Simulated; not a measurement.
# Nb2P2S2, PBE: a self-consistent calculation at fixed positions

Program: an electronic-structure code (development build), plane waves with its own PAW datasets. The cell matches entry 4343765 of the Crystallography Open Database, at 0.979 times its volume per atom.

## Input

Lengths are in Å, energies in eV and positions fractional. Keys for the starting density, mixing and convergence are left out.

```yaml
crystal:
  lattice:
    - [0.0, 0.0, 4.691752]
    - [3.413808, 0.0, 0.0]
    - [1.706904, 5.898203, -2.345876]
  atoms:
    - { symbol: Nb, position: [0.6232, 0.8768, 0.2464] }
    - { symbol: Nb, position: [0.3768, 0.1232, 0.7536] }
    - { symbol: P, position: [0.235, 0.5, 0.0] }
    - { symbol: P, position: [0.765, 0.5, 0.0] }
    - { symbol: S, position: [0.212, 0.788, 0.424] }
    - { symbol: S, position: [0.788, 0.212, 0.576] }
kpoints:
  mp_grid: { grid: [4, 6, 3], shift: [0.5, 0.5, 0.0] }
magnetization:
  spin_polarized: false
scf:
  occupations: { method: fermi_dirac }
  lower_state_search: "off"
hamiltonian:
  pseudopotentials: { kind: paw }
  xc: pbe
basis:
  ecutwfc: 420
```

## Result

- Free energy: -12425.1211 eV per cell, -2070.8535 eV per atom (its zero depends on the PAW datasets)
- Energy extrapolated to zero smearing: -12425.0605 eV per cell
- Valence electrons: 48
- k-points at the start of the run: 36
- Spin: not polarised

Electrons near each atom are the smooth valence density's integral over a sphere (radii in Å: Nb 1.40, P 1.39, S 1.32). The spheres may overlap, only waves up to 11 Å⁻¹ are summed, and the values aren't ionic charges.

| Atom | Electrons |
|---|---|
| Nb 1 | 11.52 |
| Nb 2 | 11.52 |
| P 3 | 4.99 |
| P 4 | 4.99 |
| S 5 | 5.48 |
| S 6 | 5.48 |

Long-wave Fourier components of the smooth valence density, as its integral over the cell times exp(-iG·r), in electrons:

| h k l | d, Å | Re | Im |
|---|---|---|---|
| 0 0 1 | 5.898 | -0.44 | 0.00 |
| 1 0 0 | 4.360 | -10.8 | 0.00 |
| 1 0 -1 | 4.360 | -10.8 | 0.00 |
| 0 1 0 | 3.279 | 7.84 | 0.00 |
| 0 1 1 | 3.279 | 7.84 | 0.00 |
| 1 0 1 | 3.014 | 5.98 | 0.00 |
| 1 0 -2 | 3.014 | 5.98 | 0.00 |
| 0 0 2 | 2.949 | -6.83 | 0.00 |
| 1 1 0 | 2.760 | -8.04 | 0.00 |
| 1 -1 -1 | 2.760 | -8.04 | 0.00 |
| 0 1 2 | 2.578 | -12.4 | 0.00 |
| 0 1 -1 | 2.578 | -12.4 | 0.00 |
| 1 1 1 | 2.500 | -3.63 | 0.00 |
| 1 1 -1 | 2.500 | -3.62 | 0.00 |

This state isn't known to be the ground state.
